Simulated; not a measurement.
# K2In2Te4, r2SCAN: a self-consistent calculation at fixed positions

Program: an electronic-structure code (development build), plane waves with its own PAW datasets. The cell is a known structure type with other elements put in, at an estimated volume. It was generated, and needn't be a real material.

## Input

Lengths are in Å, energies in eV and positions fractional. Keys for the starting density, mixing and convergence are left out.

```yaml
crystal:
  lattice:
    - [-4.343389, 4.343389, 3.67199]
    - [4.343389, -4.343389, 3.67199]
    - [4.343389, 4.343389, -3.67199]
  atoms:
    - { symbol: K, position: [0.25, 0.25, 0.0] }
    - { symbol: K, position: [0.75, 0.75, 0.0] }
    - { symbol: In, position: [0.75, 0.25, 0.5] }
    - { symbol: In, position: [0.25, 0.75, 0.5] }
    - { symbol: Te, position: [0.6813, 0.1813, 0.8626] }
    - { symbol: Te, position: [0.1813, 0.3187, 0.5] }
    - { symbol: Te, position: [0.3187, 0.8187, 0.1374] }
    - { symbol: Te, position: [0.8187, 0.6813, 0.5] }
kpoints:
  mp_grid: { grid: [3, 3, 3], shift: [0.0, 0.0, 0.0] }
magnetization:
  spin_polarized: false
scf:
  occupations: { method: fermi_dirac }
  lower_state_search: "off"
hamiltonian:
  pseudopotentials: { kind: paw }
  xc: r2scan
basis:
  ecutwfc: 500
```

## Result

- Free energy: -42294.9353 eV per cell, -5286.8669 eV per atom (its zero depends on the PAW datasets)
- Energy extrapolated to zero smearing: -42294.9352 eV per cell
- Valence electrons: 108
- k-points at the start of the run: 6
- Spin: not polarised

Electrons near each atom are the smooth valence density's integral over a sphere (radii in Å: K 1.40, In 1.40, Te 1.40). The spheres may overlap, only waves up to 11 Å⁻¹ are summed, and the values aren't ionic charges.

| Atom | Electrons |
|---|---|
| K 1 | 7.82 |
| K 2 | 7.82 |
| In 3 | 11.34 |
| In 4 | 11.34 |
| Te 5 | 14.12 |
| Te 6 | 14.12 |
| Te 7 | 14.12 |
| Te 8 | 14.12 |

Long-wave Fourier components of the smooth valence density, as its integral over the cell times exp(-iG·r), in electrons:

| h k l | d, Å | Re | Im |
|---|---|---|---|
| 0 0 1 | 6.143 | -16.9 | 0.00 |
| 1 -1 0 | 6.143 | -16.9 | 0.00 |
| 1 -1 1 | 4.343 | 0.70 | 0.00 |
| 1 -1 -1 | 4.343 | 0.70 | 0.00 |
| 1 1 -1 | 3.672 | 15.0 | 0.00 |
| 0 1 1 | 3.434 | 29.1 | 0.00 |
| 0 1 -2 | 3.434 | -29.1 | 0.00 |
| 1 0 1 | 3.434 | -29.1 | 0.00 |
| 1 0 -2 | 3.434 | 29.1 | 0.00 |
| 1 -2 0 | 3.434 | -29.1 | 0.00 |
| 1 -2 1 | 3.434 | 29.1 | 0.00 |
| 2 -1 0 | 3.434 | 29.1 | 0.00 |
| 2 -1 -1 | 3.434 | -29.1 | 0.00 |
| 0 2 -1 | 3.152 | -1.68 | 0.00 |

This state isn't known to be the ground state.
